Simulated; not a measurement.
# EuSe, PBE: a self-consistent calculation at fixed positions

Program: an electronic-structure code (development build), plane waves with its own PAW datasets. The cell is a known structure type with other elements put in, then strained and with its atoms displaced. It was generated, and needn't be a real material.

## Input

Lengths are in Å, energies in eV and positions fractional. Keys for the starting density, mixing and convergence are left out.

```yaml
crystal:
  lattice:
    - [-0.187332, 3.439374, 3.432081]
    - [2.982045, 0.1295, 3.115249]
    - [3.07947, 3.219967, 0.032075]
  atoms:
    - { symbol: Eu, position: [0.977984, 0.979284, 0.033792] }
    - { symbol: Se, position: [0.492467, 0.505395, 0.509848] }
kpoints:
  mp_grid: { grid: [5, 5, 5], shift: [0.0, 0.5, 0.5] }
magnetization:
  spin_polarized: false
scf:
  occupations: { method: fermi_dirac }
  lower_state_search: "off"
hamiltonian:
  pseudopotentials: { kind: paw }
  xc: pbe
basis:
  ecutwfc: 420
```

## Result

- Free energy: -14232.4061 eV per cell, -7116.2030 eV per atom (its zero depends on the PAW datasets)
- Energy extrapolated to zero smearing: -14231.9447 eV per cell
- Valence electrons: 33
- k-points at the start of the run: 63
- Spin: not polarised

Electrons near each atom are the smooth valence density's integral over a sphere (radii in Å: Eu 1.40, Se 1.40). The spheres may overlap, only waves up to 11 Å⁻¹ are summed, and the values aren't ionic charges.

| Atom | Electrons |
|---|---|
| Eu 1 | 14.68 |
| Se 2 | 15.00 |

Long-wave Fourier components of the smooth valence density, as its integral over the cell times exp(-iG·r), in electrons:

| h k l | d, Å | Re | Im |
|---|---|---|---|
| 1 0 0 | 3.985 | -1.04 | 1.04 |
| 1 1 1 | 3.683 | -1.02 | 1.24 |
| 0 0 1 | 3.650 | -1.25 | -1.62 |
| 0 1 0 | 3.501 | -1.14 | 1.83 |
| 1 0 1 | 3.250 | 21.8 | -0.93 |
| 1 1 0 | 3.234 | 21.4 | 2.88 |
| 0 1 1 | 3.115 | 21.0 | -1.88 |
| 2 1 1 | 2.423 | 16.9 | 1.50 |
| 1 0 -1 | 2.348 | 16.0 | 3.56 |
| 1 -1 0 | 2.273 | 15.9 | 0.77 |
| 1 1 2 | 2.225 | 15.5 | -2.04 |
| 0 1 -1 | 2.181 | 14.9 | 2.54 |
| 1 2 1 | 2.152 | 14.9 | 0.56 |
| 2 1 0 | 2.060 | -2.09 | 2.01 |

This state isn't known to be the ground state.
